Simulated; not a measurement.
# Fe2N4C2, a composed functional: a self-consistent calculation at fixed positions

Program: an electronic-structure code (development build), plane waves with its own PAW datasets. The cell is a slab in vacuum. It was generated, and needn't be a real material.

## Input

Lengths are in Å, energies in eV and positions fractional. Keys for the starting density, mixing and convergence are left out.

```yaml
crystal:
  lattice:
    - [10.201367, 0.0, 0.0]
    - [-0.608828, 3.2636, 0.0]
    - [0.0, 0.0, 15.006055]
  atoms:
    - { symbol: Fe, position: [0.428169, 0.396479, 0.151588] }
    - { symbol: Fe, position: [0.965877, 0.146593, 0.077313] }
    - { symbol: "N", position: [0.354675, 0.861436, 0.071661] }
    - { symbol: "N", position: [0.835187, 0.616332, 0.113946] }
    - { symbol: "N", position: [0.106636, 0.729396, 0.027331] }
    - { symbol: "N", position: [0.592571, 0.505525, 0.05271] }
    - { symbol: C, position: [0.2216, 0.784938, 0.053214] }
    - { symbol: C, position: [0.723912, 0.534708, 0.086564] }
kpoints:
  mp_grid: { grid: [2, 6, 1], shift: [0.0, 0.5, 0.0] }
magnetization:
  spin_polarized: false
scf:
  occupations: { method: fermi_dirac }
  lower_state_search: "off"
hamiltonian:
  pseudopotentials: { kind: paw }
  xc:
    exchange: { pbe: { weight: 1.0, kappa: 1.078, mu: 0.1309 } }
    correlation: { pbe: { weight: 1.0, beta: 0.0312 } }
basis:
  ecutwfc: 420
```

## Result

- Free energy: -10921.4734 eV per cell, -1365.1842 eV per atom (its zero depends on the PAW datasets)
- Energy extrapolated to zero smearing: -10921.1777 eV per cell
- Valence electrons: 60
- k-points at the start of the run: 6
- Spin: not polarised

Electrons near each atom are the smooth valence density's integral over a sphere (radii in Å: Fe 1.40, N 1.02, C 1.06). The spheres may overlap, only waves up to 11 Å⁻¹ are summed, and the values aren't ionic charges.

| Atom | Electrons |
|---|---|
| Fe 1 | 15.10 |
| Fe 2 | 15.12 |
| N 3 | 4.93 |
| N 4 | 5.31 |
| N 5 | 5.21 |
| N 6 | 4.72 |
| C 7 | 4.84 |
| C 8 | 4.81 |

Long-wave Fourier components of the smooth valence density, as the integral over the cell of the density times exp(-iG·r), in electrons:

| h k l | d, Å | Re | Im |
|---|---|---|---|
| 0 0 1 | 15.006 | 47.8 | -31.1 |
| 1 0 0 | 10.028 | 0.45 | -3.39 |
| 1 0 1 | 8.338 | 2.55 | 2.50 |
| 1 0 -1 | 8.338 | 6.01 | -6.57 |
| 0 0 2 | 7.503 | 19.9 | -44.6 |
| 1 0 2 | 6.008 | 10.3 | 2.05 |
| 1 0 -2 | 6.008 | 12.0 | -1.47 |
| 2 0 0 | 5.014 | 14.9 | 14.3 |
| 0 0 3 | 5.002 | -5.47 | -37.2 |
| 2 0 1 | 4.756 | 23.8 | -1.03 |
| 2 0 -1 | 4.756 | -1.97 | 17.2 |
| 1 0 3 | 4.476 | 14.6 | -7.02 |
| 1 0 -3 | 4.476 | 10.5 | 7.95 |
| 2 0 2 | 4.169 | 18.1 | -17.4 |

This state isn't known to be the ground state. Spin polarisation was switched off, and a magnetic state may lie much lower.
